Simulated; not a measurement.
# Au2Br6Ni2, r2SCAN: a self-consistent calculation at fixed positions

Program: an electronic-structure code (development build), plane waves with its own PAW datasets. The cell is a known structure type with other elements put in, at an estimated volume. It was generated, and needn't be a real material.

## Input

Lengths are in Å, energies in eV and positions fractional. Keys for the starting density, mixing and convergence are left out.

```yaml
crystal:
  lattice:
    - [6.84019, 0.0, 0.0]
    - [-3.420095, 5.923782, 0.0]
    - [0.0, 0.0, 5.808507]
  atoms:
    - { symbol: Au, position: [0.3333, 0.6667, 0.75] }
    - { symbol: Au, position: [0.6666, 0.3333, 0.25] }
    - { symbol: Br, position: [0.1566, 0.8434, 0.25] }
    - { symbol: Br, position: [0.3132, 0.1566, 0.75] }
    - { symbol: Br, position: [0.1566, 0.3132, 0.25] }
    - { symbol: Br, position: [0.8434, 0.1566, 0.75] }
    - { symbol: Br, position: [0.6868, 0.8434, 0.25] }
    - { symbol: Br, position: [0.8434, 0.6868, 0.75] }
    - { symbol: Ni, position: [0.0, 0.0, 0.0] }
    - { symbol: Ni, position: [0.0, 0.0, 0.5] }
kpoints:
  mp_grid: { grid: [3, 3, 3], shift: [0.0, 0.0, 0.0] }
magnetization:
  spin_polarized: false
scf:
  occupations: { method: cold, width: 0.1412 }
  lower_state_search: "off"
hamiltonian:
  pseudopotentials: { kind: paw }
  xc: r2scan
basis:
  ecutwfc: 500
```

## Result

- Free energy: -54772.9549 eV per cell, -5477.2955 eV per atom (its zero depends on the PAW datasets)
- Energy extrapolated to zero smearing: -54772.9466 eV per cell
- Valence electrons: 116
- k-points at the start of the run: 8
- Spin: not polarised

Electrons near each atom are the smooth valence density's integral over a sphere (radii in Å: Au 1.40, Br 1.40, Ni 1.38). The spheres may overlap, only waves up to 11 Å⁻¹ are summed, and the values aren't ionic charges.

| Atom | Electrons |
|---|---|
| Au 1 | 17.53 |
| Au 2 | 17.53 |
| Br 3 | 6.14 |
| Br 4 | 6.14 |
| Br 5 | 6.15 |
| Br 6 | 6.14 |
| Br 7 | 6.14 |
| Br 8 | 6.15 |
| Ni 9 | 17.97 |
| Ni 10 | 17.97 |

Long-wave Fourier components of the smooth valence density, as its integral over the cell times exp(-iG·r), in electrons:

| h k l | d, Å | Re | Im |
|---|---|---|---|
| 0 1 0 | 5.924 | 24.4 | 0.00 |
| 1 0 0 | 5.924 | 24.4 | -0.01 |
| 1 -1 0 | 5.924 | 24.4 | -0.01 |
| 0 1 1 | 4.147 | -18.8 | 0.00 |
| 0 1 -1 | 4.147 | 18.8 | 0.00 |
| 1 0 1 | 4.147 | 18.8 | 0.01 |
| 1 0 -1 | 4.147 | -18.8 | -0.01 |
| 1 -1 1 | 4.147 | -18.8 | -0.01 |
| 1 -1 -1 | 4.147 | 18.8 | 0.01 |
| 1 1 0 | 3.420 | 47.8 | 0.01 |
| 1 -2 0 | 3.420 | 47.8 | 0.01 |
| 2 -1 0 | 3.420 | 47.8 | 0.02 |
| 0 2 0 | 2.962 | 7.18 | 0.00 |
| 2 0 0 | 2.962 | 7.20 | -0.01 |

This state isn't known to be the ground state.
